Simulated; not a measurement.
# N4Bi4Eu2, PBE: a self-consistent calculation at fixed positions

Program: an electronic-structure code (development build), plane waves with its own PAW datasets. The cell is a slab in vacuum. It was generated, and needn't be a real material.

## Input

Lengths are in Å, energies in eV and positions fractional. Keys for the starting density, mixing and convergence are left out.

```yaml
crystal:
  lattice:
    - [6.539941, 0.0, 0.0]
    - [1.798818, 11.21046, 0.0]
    - [0.0, 0.0, 14.300817]
  atoms:
    - { symbol: "N", position: [0.135364, 0.507644, 0.142847] }
    - { symbol: "N", position: [0.587662, 0.269918, 0.173472] }
    - { symbol: "N", position: [0.479281, 0.837042, 0.140643] }
    - { symbol: "N", position: [0.014145, 0.085402, 0.105639] }
    - { symbol: Bi, position: [0.789448, 0.222325, 0.065391] }
    - { symbol: Bi, position: [0.294591, 0.975199, 0.06186] }
    - { symbol: Bi, position: [0.104769, 0.597438, 0.008649] }
    - { symbol: Bi, position: [0.603224, 0.843584, 0.013988] }
    - { symbol: Eu, position: [0.993579, 0.803489, 0.186845] }
    - { symbol: Eu, position: [0.626584, 0.534814, 0.089176] }
kpoints:
  mp_grid: { grid: [3, 2, 1], shift: [0.0, 0.5, 0.0] }
magnetization:
  spin_polarized: false
scf:
  occupations: { method: fermi_dirac }
  lower_state_search: "off"
hamiltonian:
  pseudopotentials: { kind: paw }
  xc: pbe
basis:
  ecutwfc: 420
```

## Result

- Free energy: -68626.4691 eV per cell, -6862.6469 eV per atom (its zero depends on the PAW datasets)
- Energy extrapolated to zero smearing: -68625.4527 eV per cell
- Valence electrons: 114
- k-points at the start of the run: 3
- Spin: not polarised

Electrons near each atom are the smooth valence density's integral over a sphere (radii in Å: N 1.02, Bi 1.40, Eu 1.40). The spheres may overlap, only waves up to 11 Å⁻¹ are summed, and the values aren't ionic charges.

| Atom | Electrons |
|---|---|
| N 1 | 4.40 |
| N 2 | 4.46 |
| N 3 | 4.78 |
| N 4 | 4.69 |
| Bi 5 | 13.05 |
| Bi 6 | 13.14 |
| Bi 7 | 12.87 |
| Bi 8 | 13.25 |
| Eu 9 | 14.66 |
| Eu 10 | 14.62 |

Long-wave Fourier components of the smooth valence density, as its integral over the cell times exp(-iG·r), in electrons:

| h k l | d, Å | Re | Im |
|---|---|---|---|
| 0 0 1 | 14.301 | 88.3 | -52.4 |
| 0 1 0 | 11.210 | 3.55 | 23.5 |
| 0 1 1 | 8.823 | 11.1 | 13.2 |
| 0 1 -1 | 8.823 | -7.48 | 19.1 |
| 0 0 2 | 7.150 | 36.6 | -64.5 |
| 1 0 0 | 6.457 | 2.92 | 8.59 |
| 0 1 2 | 6.029 | 4.95 | 1.59 |
| 0 1 -2 | 6.029 | -6.05 | 6.44 |
| 1 1 0 | 6.023 | 8.67 | -3.51 |
| 1 0 1 | 5.885 | 2.59 | 1.45 |
| 1 0 -1 | 5.885 | -7.20 | 12.1 |
| 0 2 0 | 5.605 | 1.24 | 2.85 |
| 1 1 1 | 5.551 | 6.07 | -21.4 |
| 1 1 -1 | 5.551 | 1.16 | 1.81 |

This state isn't known to be the ground state.
